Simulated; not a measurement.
# Si2Ni2Ce, PBE: a self-consistent calculation at fixed positions

Program: an electronic-structure code (development build), plane waves with its own PAW datasets. The cell is a known structure type with other elements put in, at an estimated volume. It was generated, and needn't be a real material.

## Input

Lengths are in Å, energies in eV and positions fractional. Keys for the starting density, mixing and convergence are left out.

```yaml
crystal:
  lattice:
    - [0.0, 4.091793, 0.0]
    - [4.091793, 0.0, 0.0]
    - [2.045896, 2.045896, -4.866271]
  atoms:
    - { symbol: Si, position: [0.3708, 0.3708, 0.2584] }
    - { symbol: Si, position: [0.6292, 0.6292, 0.7416] }
    - { symbol: Ni, position: [0.25, 0.75, 0.5] }
    - { symbol: Ni, position: [0.75, 0.25, 0.5] }
    - { symbol: Ce, position: [0.0, 0.0, 0.0] }
kpoints:
  mp_grid: { grid: [5, 5, 4], shift: [0.5, 0.5, 0.0] }
magnetization:
  spin_polarized: false
scf:
  occupations: { method: fermi_dirac, width: 0.0385 }
  lower_state_search: "off"
hamiltonian:
  pseudopotentials: { kind: paw }
  xc: pbe
basis:
  ecutwfc: 420
```

## Result

- Free energy: -19530.6386 eV per cell, -3906.1277 eV per atom (its zero depends on the PAW datasets)
- Energy extrapolated to zero smearing: -19530.6236 eV per cell
- Valence electrons: 56
- k-points at the start of the run: 33
- Spin: not polarised

Electrons near each atom are the smooth valence density's integral over a sphere (radii in Å: Si 1.40, Ni 1.38, Ce 1.40). The spheres may overlap, only waves up to 11 Å⁻¹ are summed, and the values aren't ionic charges.

| Atom | Electrons |
|---|---|
| Si 1 | 3.58 |
| Si 2 | 3.58 |
| Ni 3 | 17.85 |
| Ni 4 | 17.85 |
| Ce 5 | 9.36 |

Long-wave Fourier components of the smooth valence density, as its integral over the cell times exp(-iG·r), in electrons:

| h k l | d, Å | Re | Im |
|---|---|---|---|
| 0 0 1 | 4.866 | -24.3 | 0.00 |
| 0 1 0 | 3.772 | 3.82 | 0.00 |
| 0 1 1 | 3.772 | 3.82 | 0.00 |
| 1 0 0 | 3.772 | 3.82 | 0.00 |
| 1 0 1 | 3.772 | 3.82 | 0.00 |
| 1 -1 0 | 2.893 | -20.7 | 0.00 |
| 1 1 1 | 2.893 | -20.7 | 0.00 |
| 0 1 2 | 2.542 | 4.10 | 0.00 |
| 0 1 -1 | 2.542 | 4.11 | 0.00 |
| 1 0 2 | 2.542 | 4.10 | 0.00 |
| 1 0 -1 | 2.542 | 4.11 | 0.00 |
| 1 1 0 | 2.487 | 27.5 | 0.00 |
| 1 -1 1 | 2.487 | 27.5 | 0.00 |
| 1 -1 -1 | 2.487 | 27.5 | 0.00 |

This state isn't known to be the ground state.
